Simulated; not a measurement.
# Mn4Co4Si3, PBE: a self-consistent calculation at fixed positions

Program: an electronic-structure code (development build), plane waves with its own PAW datasets. The cell is a crystal's, with a point defect. It was generated, and needn't be a real material.

## Input

Lengths are in Å, energies in eV and positions fractional. Keys for the starting density, mixing and convergence are left out.

```yaml
crystal:
  lattice:
    - [5.865219, -0.065618, -0.10016]
    - [-0.041622, 3.772893, 0.003393]
    - [-0.117957, 0.0063, 6.874843]
  atoms:
    - { symbol: Mn, position: [0.000365, 0.273652, 0.165932] }
    - { symbol: Mn, position: [0.478245, 0.758263, 0.652843] }
    - { symbol: Mn, position: [0.53169, 0.290811, 0.339203] }
    - { symbol: Mn, position: [0.987967, 0.730471, 0.821526] }
    - { symbol: Co, position: [0.141526, 0.229823, 0.528942] }
    - { symbol: Co, position: [0.370377, 0.799067, 0.086374] }
    - { symbol: Co, position: [0.64682, 0.207774, 0.949315] }
    - { symbol: Co, position: [0.887227, 0.806097, 0.449911] }
    - { symbol: Si, position: [0.728762, 0.709586, 0.113535] }
    - { symbol: Si, position: [0.237218, 0.298184, 0.85263] }
    - { symbol: Si, position: [0.253501, 0.670838, 0.40483] }
kpoints:
  mp_grid: { grid: [3, 5, 3], shift: [0.0, 0.0, 0.5] }
magnetization:
  spin_polarized: false
scf:
  occupations: { method: fermi_dirac }
  lower_state_search: "off"
hamiltonian:
  pseudopotentials: { kind: paw }
  xc: pbe
basis:
  ecutwfc: 420
```

## Result

- Free energy: -38002.9646 eV per cell, -3454.8150 eV per atom (its zero depends on the PAW datasets)
- Energy extrapolated to zero smearing: -38002.5948 eV per cell
- Valence electrons: 140
- k-points at the start of the run: 23
- Spin: not polarised

Electrons near each atom are the smooth valence density's integral over a sphere (radii in Å: Mn 1.40, Co 1.39, Si 1.40). The spheres may overlap, only waves up to 11 Å⁻¹ are summed, and the values aren't ionic charges.

| Atom | Electrons |
|---|---|
| Mn 1 | 14.51 |
| Mn 2 | 14.39 |
| Mn 3 | 14.44 |
| Mn 4 | 14.44 |
| Co 5 | 17.27 |
| Co 6 | 16.91 |
| Co 7 | 16.87 |
| Co 8 | 16.77 |
| Si 9 | 4.08 |
| Si 10 | 3.71 |
| Si 11 | 4.57 |

Long-wave Fourier components of the smooth valence density, as its integral over the cell times exp(-iG·r), in electrons:

| h k l | d, Å | Re | Im |
|---|---|---|---|
| 0 0 1 | 6.872 | -2.69 | -6.49 |
| 1 0 0 | 5.862 | 1.69 | -1.96 |
| 1 0 -1 | 4.537 | -12.0 | 4.77 |
| 1 0 1 | 4.386 | -11.0 | 8.10 |
| 0 1 0 | 3.772 | 6.92 | 1.08 |
| 0 0 2 | 3.436 | 19.7 | -0.92 |
| 0 1 1 | 3.308 | -17.3 | -1.13 |
| 0 1 -1 | 3.305 | 18.4 | -3.59 |
| 1 -1 0 | 3.205 | -3.64 | 2.09 |
| 1 1 0 | 3.141 | 1.46 | 0.90 |
| 1 0 -2 | 3.009 | 24.3 | -5.40 |
| 2 0 0 | 2.931 | 31.9 | 0.53 |
| 1 -1 -1 | 2.926 | -41.6 | -0.49 |
| 1 0 2 | 2.921 | -21.6 | 6.12 |

This state isn't known to be the ground state.
